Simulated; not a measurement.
# Au2Sb2Li4, a composed functional: a self-consistent calculation at fixed positions

Program: an electronic-structure code (development build), plane waves with its own PAW datasets. The cell is a crystal's, with a point defect. It was generated, and needn't be a real material.

## Input

Lengths are in Å, energies in eV and positions fractional. Keys for the starting density, mixing and convergence are left out.

```yaml
crystal:
  lattice:
    - [-6.412698, 2.970446, 3.47734]
    - [3.231735, 0.216927, 3.311185]
    - [3.33816, 3.123568, 0.110501]
  atoms:
    - { symbol: Au, position: [0.392021, 0.089807, 0.145154] }
    - { symbol: Sb, position: [0.871885, 0.630106, 0.636708] }
    - { symbol: Li, position: [0.264218, 0.724224, 0.794672] }
    - { symbol: Li, position: [0.725546, 0.249696, 0.209308] }
    - { symbol: Sb, position: [0.997371, 0.009648, 0.988915] }
    - { symbol: Au, position: [0.491108, 0.535017, 0.49461] }
    - { symbol: Li, position: [0.133171, 0.361617, 0.360974] }
    - { symbol: Li, position: [0.613405, 0.905869, 0.88125] }
kpoints:
  mp_grid: { grid: [3, 5, 5], shift: [0.5, 0.0, 0.5] }
magnetization:
  spin_polarized: false
scf:
  occupations: { method: fermi_dirac, width: 0.0212 }
  lower_state_search: "off"
hamiltonian:
  pseudopotentials: { kind: paw }
  xc: { exchange: r2scan, correlation: pbe }
basis:
  ecutwfc: 500
```

## Result

- Free energy: -40141.8380 eV per cell, -5017.7297 eV per atom (its zero depends on the PAW datasets)
- Energy extrapolated to zero smearing: -40141.8364 eV per cell
- Valence electrons: 80
- k-points at the start of the run: 38
- Spin: not polarised

Electrons near each atom are the smooth valence density's integral over a sphere (radii in Å: Au 1.40, Sb 1.40, Li 1.40). The spheres may overlap, only waves up to 11 Å⁻¹ are summed, and the values aren't ionic charges.

| Atom | Electrons |
|---|---|
| Au 1 | 18.14 |
| Sb 2 | 13.35 |
| Li 3 | 2.76 |
| Li 4 | 2.93 |
| Sb 5 | 13.33 |
| Au 6 | 18.14 |
| Li 7 | 2.81 |
| Li 8 | 2.81 |

Long-wave Fourier components of the smooth valence density, as the integral over the cell of the density times exp(-iG·r), in electrons:

| h k l | d, Å | Re | Im |
|---|---|---|---|
| 1 0 0 | 7.429 | -9.08 | -2.24 |
| 1 -1 -1 | 3.977 | -4.87 | -7.90 |
| 0 1 1 | 3.849 | 20.6 | -23.2 |
| 0 1 0 | 3.833 | 1.54 | 2.13 |
| 2 0 0 | 3.715 | 22.7 | 21.4 |
| 0 0 1 | 3.681 | -0.42 | -2.94 |
| 1 0 -1 | 3.670 | 21.2 | -20.3 |
| 1 -1 0 | 3.504 | 14.8 | -14.0 |
| 1 1 0 | 3.317 | -0.11 | -3.19 |
| 2 -1 -1 | 3.241 | 0.34 | 6.11 |
| 1 1 1 | 3.042 | -4.50 | 3.85 |
| 1 0 1 | 3.020 | -0.03 | 5.07 |
| 2 0 -1 | 3.002 | -3.02 | 1.74 |
| 2 -1 0 | 2.762 | 2.39 | 1.38 |

This state isn't known to be the ground state.
